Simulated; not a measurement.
# BaMg2Li2Si2, PBE: a self-consistent calculation at fixed positions

Program: an electronic-structure code (development build), plane waves with its own PAW datasets. The cell matches entry 8101152 of the Crystallography Open Database, at 0.981 times its volume per atom.

## Input

Lengths are in Å, energies in eV and positions fractional. Keys for the starting density, mixing and convergence are left out.

```yaml
crystal:
  lattice:
    - [2.274093, 3.938839, 0.0]
    - [-2.274093, 3.938839, 0.0]
    - [-2.274093, 1.312943, 8.627444]
  atoms:
    - { symbol: Ba, position: [0.0, 0.0, 0.0] }
    - { symbol: Mg, position: [0.86439, 0.27122, 0.59317] }
    - { symbol: Mg, position: [0.13561, 0.72878, 0.40683] }
    - { symbol: Li, position: [0.42941, 0.14118, 0.28823] }
    - { symbol: Li, position: [0.57059, 0.85882, 0.71177] }
    - { symbol: Si, position: [0.7579, 0.4842, 0.2737] }
    - { symbol: Si, position: [0.2421, 0.5158, 0.7263] }
kpoints:
  mp_grid: { grid: [5, 5, 2], shift: [0.0, 0.5, 0.0] }
magnetization:
  spin_polarized: false
scf:
  occupations: { method: fermi_dirac }
  lower_state_search: "off"
hamiltonian:
  pseudopotentials: { kind: paw }
  xc: pbe
basis:
  ecutwfc: 420
```

## Result

- Free energy: -11480.4025 eV per cell, -1640.0575 eV per atom (its zero depends on the PAW datasets)
- Energy extrapolated to zero smearing: -11480.3873 eV per cell
- Valence electrons: 44
- k-points at the start of the run: 18
- Spin: not polarised

Electrons near each atom are the smooth valence density's integral over a sphere (radii in Å: Ba 1.40, Mg 1.40, Li 1.40, Si 1.40). The spheres may overlap, only waves up to 11 Å⁻¹ are summed, and the values aren't ionic charges.

| Atom | Electrons |
|---|---|
| Ba 1 | 7.36 |
| Mg 2 | 8.97 |
| Mg 3 | 8.97 |
| Li 4 | 2.82 |
| Li 5 | 2.82 |
| Si 6 | 3.21 |
| Si 7 | 3.21 |

Long-wave Fourier components of the smooth valence density, as its integral over the cell times exp(-iG·r), in electrons:

| h k l | d, Å | Re | Im |
|---|---|---|---|
| 0 0 1 | 8.627 | -9.55 | 0.00 |
| 0 0 2 | 4.314 | 3.44 | 0.00 |
| 1 0 0 | 3.894 | 11.8 | 0.00 |
| 1 1 0 | 3.894 | 11.8 | 0.00 |
| 0 1 1 | 3.894 | 11.8 | 0.00 |
| 1 0 -1 | 3.768 | 1.62 | 0.00 |
| 1 1 1 | 3.768 | 1.62 | 0.00 |
| 0 1 0 | 3.768 | 1.65 | 0.00 |
| 0 1 2 | 3.365 | -8.04 | 0.00 |
| 1 0 1 | 3.365 | -8.03 | 0.00 |
| 1 1 -1 | 3.365 | -8.03 | 0.00 |
| 0 1 -1 | 3.135 | 0.28 | 0.00 |
| 1 0 -2 | 3.135 | 0.28 | 0.00 |
| 1 1 2 | 3.135 | 0.28 | 0.00 |

This state isn't known to be the ground state.
